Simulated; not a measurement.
# Te4Au2I2, PBE: a self-consistent calculation at fixed positions

Program: an electronic-structure code (development build), plane waves with its own PAW datasets. The cell is a slab in vacuum. It was generated, and needn't be a real material.

## Input

Lengths are in Å, energies in eV and positions fractional. Keys for the starting density, mixing and convergence are left out.

```yaml
crystal:
  lattice:
    - [12.528605, 0.0, 0.0]
    - [-0.098784, -4.105872, 0.0]
    - [0.0, 0.0, 22.4156406]
  atoms:
    - { symbol: Te, position: [0.069971, 0.504855, 0.59957] }
    - { symbol: Te, position: [0.383672, 0.448395, 0.58240421] }
    - { symbol: Te, position: [0.902585, 0.446062, 0.52260947] }
    - { symbol: Te, position: [0.560898, 0.418251, 0.50848426] }
    - { symbol: Au, position: [0.994534, 0.972075, 0.44764508] }
    - { symbol: Au, position: [0.494538, 0.000558, 0.44058248] }
    - { symbol: I, position: [0.239613, 0.01709, 0.48780379] }
    - { symbol: I, position: [0.764131, 0.017483, 0.40043001] }
kpoints:
  mp_grid: { grid: [2, 5, 1], shift: [0.0, 0.5, 0.0] }
magnetization:
  spin_polarized: false
scf:
  occupations: { method: fermi_dirac }
hamiltonian:
  pseudopotentials: { kind: paw }
  xc: pbe
basis:
  ecutwfc: 420
efield:
  axis: 3
  dipole_correction: true
  amplitude: 0.149
```

## Result

- Free energy: -69240.8770 eV per cell, -8655.1096 eV per atom (its zero depends on the PAW datasets)
- Energy extrapolated to zero smearing: -69240.7431 eV per cell
- Valence electrons: 136
- k-points at the start of the run: 6
- Spin: not polarised

Electrons near each atom are the smooth valence density's integral over a sphere (radii in Å: Te 1.40, Au 1.40, I 1.40). The spheres may overlap, only waves up to 11 Å⁻¹ are summed, and the values aren't ionic charges.

| Atom | Electrons |
|---|---|
| Te 1 | 13.93 |
| Te 2 | 13.91 |
| Te 3 | 13.93 |
| Te 4 | 14.08 |
| Au 5 | 17.61 |
| Au 6 | 17.78 |
| I 7 | 14.95 |
| I 8 | 14.99 |

Long-wave Fourier components of the smooth valence density, as its integral over the cell times exp(-iG·r), in electrons:

| h k l | d, Å | Re | Im |
|---|---|---|---|
| 0 0 1 | 22.416 | -124 | -4.00 |
| 1 0 0 | 12.525 | 3.39 | -2.20 |
| 0 0 2 | 11.208 | 91.4 | 8.10 |
| 1 0 1 | 10.934 | 13.4 | 6.07 |
| 1 0 -1 | 10.934 | -17.6 | -0.51 |
| 1 0 2 | 8.352 | -24.9 | -8.93 |
| 1 0 -2 | 8.352 | 23.0 | 0.76 |
| 0 0 3 | 7.472 | -50.8 | -12.1 |
| 1 0 3 | 6.417 | 25.5 | 9.03 |
| 1 0 -3 | 6.417 | -17.7 | 1.13 |
| 2 0 0 | 6.263 | 29.2 | 9.53 |
| 2 0 1 | 6.032 | -27.5 | -3.52 |
| 2 0 -1 | 6.032 | -28.0 | -14.2 |
| 0 0 4 | 5.604 | 14.8 | 15.3 |

This state isn't known to be the ground state.
